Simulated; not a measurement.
# Se11NaZr2Ag, a composed functional: a self-consistent calculation at fixed positions

Program: an electronic-structure code (development build), plane waves with its own PAW datasets. The cell is a known structure type with other elements put in, at an estimated volume. It was generated, and needn't be a real material.

## Input

Lengths are in Å, energies in eV and positions fractional. Keys for the starting density, mixing and convergence are left out.

```yaml
crystal:
  lattice:
    - [9.548226, 0.0, 0.0]
    - [-0.803474, 6.923044, 0.0]
    - [-2.622748, -2.303593, 6.218072]
  atoms:
    - { symbol: Se, position: [0.3462, 0.7313, 0.6012] }
    - { symbol: Se, position: [0.6538, 0.2687, 0.3988] }
    - { symbol: Se, position: [0.0108, 0.3366, 0.3448] }
    - { symbol: Se, position: [0.9892, 0.6634, 0.6552] }
    - { symbol: Na, position: [0.0, 0.0, 0.0] }
    - { symbol: Se, position: [0.5, 0.5, 0.0] }
    - { symbol: Se, position: [0.3136, 0.222, 0.519] }
    - { symbol: Se, position: [0.6864, 0.778, 0.481] }
    - { symbol: Zr, position: [0.2311, 0.5042, 0.7359] }
    - { symbol: Zr, position: [0.7689, 0.4958, 0.2641] }
    - { symbol: Se, position: [0.1106, 0.2627, 0.8416] }
    - { symbol: Se, position: [0.8894, 0.7373, 0.1584] }
    - { symbol: Se, position: [0.7144, 0.204, 0.9431] }
    - { symbol: Se, position: [0.2856, 0.796, 0.0569] }
    - { symbol: Ag, position: [0.5, 0.0, 0.5] }
kpoints:
  mp_grid: { grid: [2, 3, 3], shift: [0.0, 0.5, 0.0] }
magnetization:
  spin_polarized: false
scf:
  occupations: { method: fermi_dirac }
  lower_state_search: "off"
hamiltonian:
  pseudopotentials: { kind: paw }
  xc: { exchange: r2scan, correlation: pbe }
basis:
  ecutwfc: 500
```

## Result

- Free energy: -77734.8081 eV per cell, -5182.3205 eV per atom (its zero depends on the PAW datasets)
- Energy extrapolated to zero smearing: -77734.5602 eV per cell
- Valence electrons: 228
- k-points at the start of the run: 10
- Spin: not polarised

Electrons near each atom are the smooth valence density's integral over a sphere (radii in Å: Se 1.40, Na 1.40, Zr 1.40, Ag 1.40). The spheres may overlap, only waves up to 11 Å⁻¹ are summed, and the values aren't ionic charges.

| Atom | Electrons |
|---|---|
| Se 1 | 14.94 |
| Se 2 | 14.94 |
| Se 3 | 15.01 |
| Se 4 | 15.01 |
| Na 5 | 8.32 |
| Se 6 | 14.93 |
| Se 7 | 14.94 |
| Se 8 | 14.94 |
| Zr 9 | 10.57 |
| Zr 10 | 10.57 |
| Se 11 | 14.99 |
| Se 12 | 14.99 |
| Se 13 | 14.94 |
| Se 14 | 14.94 |
| Ag 15 | 18.06 |

Long-wave Fourier components of the smooth valence density, as its integral over the cell times exp(-iG·r), in electrons:

| h k l | d, Å | Re | Im |
|---|---|---|---|
| 1 0 0 | 8.611 | -4.17 | 0.00 |
| 1 0 -1 | 6.497 | -16.3 | 0.00 |
| 0 1 0 | 6.492 | -16.6 | 0.00 |
| 0 0 1 | 6.218 | -21.5 | 0.00 |
| 1 -1 0 | 5.924 | -19.9 | 0.00 |
| 0 1 -1 | 5.557 | -8.11 | 0.00 |
| 1 1 -1 | 5.068 | 82.8 | 0.00 |
| 1 1 0 | 4.666 | -9.55 | 0.00 |
| 2 0 -1 | 4.541 | -11.9 | 0.00 |
| 1 -1 1 | 4.352 | -3.59 | 0.00 |
| 2 0 0 | 4.306 | -0.53 | 0.00 |
| 1 0 1 | 4.264 | 57.5 | 0.00 |
| 1 -1 -1 | 4.229 | 44.1 | 0.00 |
| 2 -1 0 | 4.075 | 46.9 | 0.00 |

This state isn't known to be the ground state.
